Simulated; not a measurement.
# Mg8O4, PBE: a self-consistent calculation at fixed positions

Program: an electronic-structure code (development build), plane waves with its own PAW datasets. The cell is a known structure type with other elements put in, then strained and with its atoms displaced. It was generated, and needn't be a real material.

## Input

Lengths are in Å, energies in eV and positions fractional. Keys for the starting density, mixing and convergence are left out.

```yaml
crystal:
  lattice:
    - [2.752221, 4.724731, 0.017076]
    - [-2.471617, 4.562724, -0.072254]
    - [0.14453, -0.051543, 8.86889]
  atoms:
    - { symbol: Mg, position: [0.817437, 0.811882, 0.223011] }
    - { symbol: Mg, position: [0.160337, 0.661247, 0.747903] }
    - { symbol: Mg, position: [0.350251, 0.825844, 0.24309] }
    - { symbol: Mg, position: [0.159661, 0.165427, 0.739193] }
    - { symbol: Mg, position: [0.846838, 0.327172, 0.249039] }
    - { symbol: Mg, position: [0.680004, 0.160352, 0.744527] }
    - { symbol: Mg, position: [0.986469, 0.004408, 0.009173] }
    - { symbol: Mg, position: [0.990126, 0.986941, 0.489964] }
    - { symbol: O, position: [0.334845, 0.316655, 0.070239] }
    - { symbol: O, position: [0.675414, 0.667504, 0.552771] }
    - { symbol: O, position: [0.340922, 0.324592, 0.431084] }
    - { symbol: O, position: [0.668143, 0.684608, 0.935986] }
kpoints:
  mp_grid: { grid: [4, 4, 2], shift: [0.5, 0.0, 0.5] }
magnetization:
  spin_polarized: false
scf:
  occupations: { method: fermi_dirac }
  lower_state_search: "off"
hamiltonian:
  pseudopotentials: { kind: paw }
  xc: pbe
basis:
  ecutwfc: 420
```

## Result

- Free energy: -17645.4824 eV per cell, -1470.4569 eV per atom (its zero depends on the PAW datasets)
- Energy extrapolated to zero smearing: -17645.3816 eV per cell
- Valence electrons: 104
- k-points at the start of the run: 16
- Spin: not polarised

Electrons near each atom are the smooth valence density's integral over a sphere (radii in Å: Mg 1.40, O 0.95). The spheres may overlap, only waves up to 11 Å⁻¹ are summed, and the values aren't ionic charges.

| Atom | Electrons |
|---|---|
| Mg 1 | 9.01 |
| Mg 2 | 9.06 |
| Mg 3 | 8.99 |
| Mg 4 | 8.96 |
| Mg 5 | 9.11 |
| Mg 6 | 8.99 |
| Mg 7 | 8.97 |
| Mg 8 | 8.92 |
| O 9 | 5.31 |
| O 10 | 5.30 |
| O 11 | 5.30 |
| O 12 | 5.31 |

Long-wave Fourier components of the smooth valence density, as its integral over the cell times exp(-iG·r), in electrons:

| h k l | d, Å | Re | Im |
|---|---|---|---|
| 0 0 1 | 8.864 | 0.80 | -1.79 |
| 1 0 0 | 4.669 | 14.3 | 2.72 |
| 1 1 0 | 4.637 | 10.4 | 0.21 |
| 0 0 2 | 4.432 | -17.5 | -4.85 |
| 0 1 0 | 4.430 | 14.1 | 0.90 |
| 1 0 1 | 4.172 | 6.76 | 2.84 |
| 1 1 -1 | 4.131 | 7.38 | -1.48 |
| 1 0 -1 | 4.091 | -6.37 | -0.50 |
| 1 1 1 | 4.086 | -9.60 | 1.74 |
| 0 1 -1 | 4.020 | -5.72 | 0.81 |
| 0 1 1 | 3.908 | 7.75 | 1.71 |
| 1 0 2 | 3.253 | 1.15 | -0.18 |
| 1 1 -2 | 3.225 | 0.30 | 1.24 |
| 0 1 -2 | 3.190 | 1.48 | 2.78 |

This state isn't known to be the ground state.
